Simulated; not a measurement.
# Ge6Ti10, r2SCAN: a self-consistent calculation at fixed positions

Program: an electronic-structure code (development build), plane waves with its own PAW datasets. The cell is strained, with displaced atoms. It was generated, and needn't be a real material.

## Input

Lengths are in Å, energies in eV and positions fractional. Keys for the starting density, mixing and convergence are left out.

```yaml
crystal:
  lattice:
    - [3.847192, 6.582813, 0.024968]
    - [-3.760132, 6.532549, -0.059347]
    - [0.058429, -0.013755, 5.28689]
  atoms:
    - { symbol: Ge, position: [0.596811, 0.393226, 0.252622] }
    - { symbol: Ge, position: [0.602977, 0.995059, 0.761406] }
    - { symbol: Ge, position: [0.988466, 0.596647, 0.251324] }
    - { symbol: Ge, position: [0.395729, 0.586198, 0.765373] }
    - { symbol: Ge, position: [0.3854, 0.019656, 0.250937] }
    - { symbol: Ge, position: [0.009228, 0.394761, 0.760339] }
    - { symbol: Ti, position: [0.325545, 0.348993, 0.008688] }
    - { symbol: Ti, position: [0.660665, 0.678417, 0.515863] }
    - { symbol: Ti, position: [0.680566, 0.656086, 0.026775] }
    - { symbol: Ti, position: [0.345763, 0.334431, 0.492975] }
    - { symbol: Ti, position: [0.24504, 0.739867, 0.254698] }
    - { symbol: Ti, position: [0.226745, 0.012814, 0.744863] }
    - { symbol: Ti, position: [0.991464, 0.242595, 0.243378] }
    - { symbol: Ti, position: [0.756369, 0.224739, 0.758535] }
    - { symbol: Ti, position: [0.782542, 0.991957, 0.243086] }
    - { symbol: Ti, position: [0.997592, 0.767856, 0.751354] }
kpoints:
  mp_grid: { grid: [3, 3, 4], shift: [0.0, 0.0, 0.0] }
magnetization:
  spin_polarized: false
scf:
  occupations: { method: fermi_dirac, width: 0.0742 }
  lower_state_search: "off"
hamiltonian:
  pseudopotentials: { kind: paw }
  xc: r2scan
basis:
  ecutwfc: 500
```

## Result

- Free energy: -50871.7352 eV per cell, -3179.4834 eV per atom (its zero depends on the PAW datasets)
- Energy extrapolated to zero smearing: -50871.6152 eV per cell
- Valence electrons: 204
- k-points at the start of the run: 19
- Spin: not polarised

Electrons near each atom are the smooth valence density's integral over a sphere (radii in Å: Ge 1.40, Ti 1.40). The spheres may overlap, only waves up to 11 Å⁻¹ are summed, and the values aren't ionic charges.

| Atom | Electrons |
|---|---|
| Ge 1 | 13.36 |
| Ge 2 | 13.30 |
| Ge 3 | 13.39 |
| Ge 4 | 13.33 |
| Ge 5 | 13.25 |
| Ge 6 | 13.29 |
| Ti 7 | 11.26 |
| Ti 8 | 11.02 |
| Ti 9 | 11.10 |
| Ti 10 | 11.19 |
| Ti 11 | 10.74 |
| Ti 12 | 10.71 |
| Ti 13 | 10.80 |
| Ti 14 | 10.77 |
| Ti 15 | 10.78 |
| Ti 16 | 10.80 |

Long-wave Fourier components of the smooth valence density, as its integral over the cell times exp(-iG·r), in electrons:

| h k l | d, Å | Re | Im |
|---|---|---|---|
| 1 0 0 | 6.617 | -10.3 | 0.01 |
| 1 1 0 | 6.557 | -12.1 | 4.89 |
| 0 1 0 | 6.541 | -14.4 | -2.76 |
| 0 0 1 | 5.286 | 3.25 | -1.79 |
| 1 0 1 | 4.164 | 2.30 | 1.09 |
| 0 1 -1 | 4.156 | -1.70 | -4.24 |
| 1 1 -1 | 4.126 | 1.22 | 0.08 |
| 1 1 1 | 4.104 | -1.33 | 0.76 |
| 1 0 -1 | 4.097 | 1.40 | 1.00 |
| 0 1 1 | 4.068 | -2.45 | 2.13 |
| 2 1 0 | 3.812 | -9.88 | -3.61 |
| 1 -1 0 | 3.803 | -2.90 | 1.03 |
| 1 2 0 | 3.768 | -9.85 | -3.18 |
| 2 0 0 | 3.309 | -0.12 | 3.68 |

This state isn't known to be the ground state.
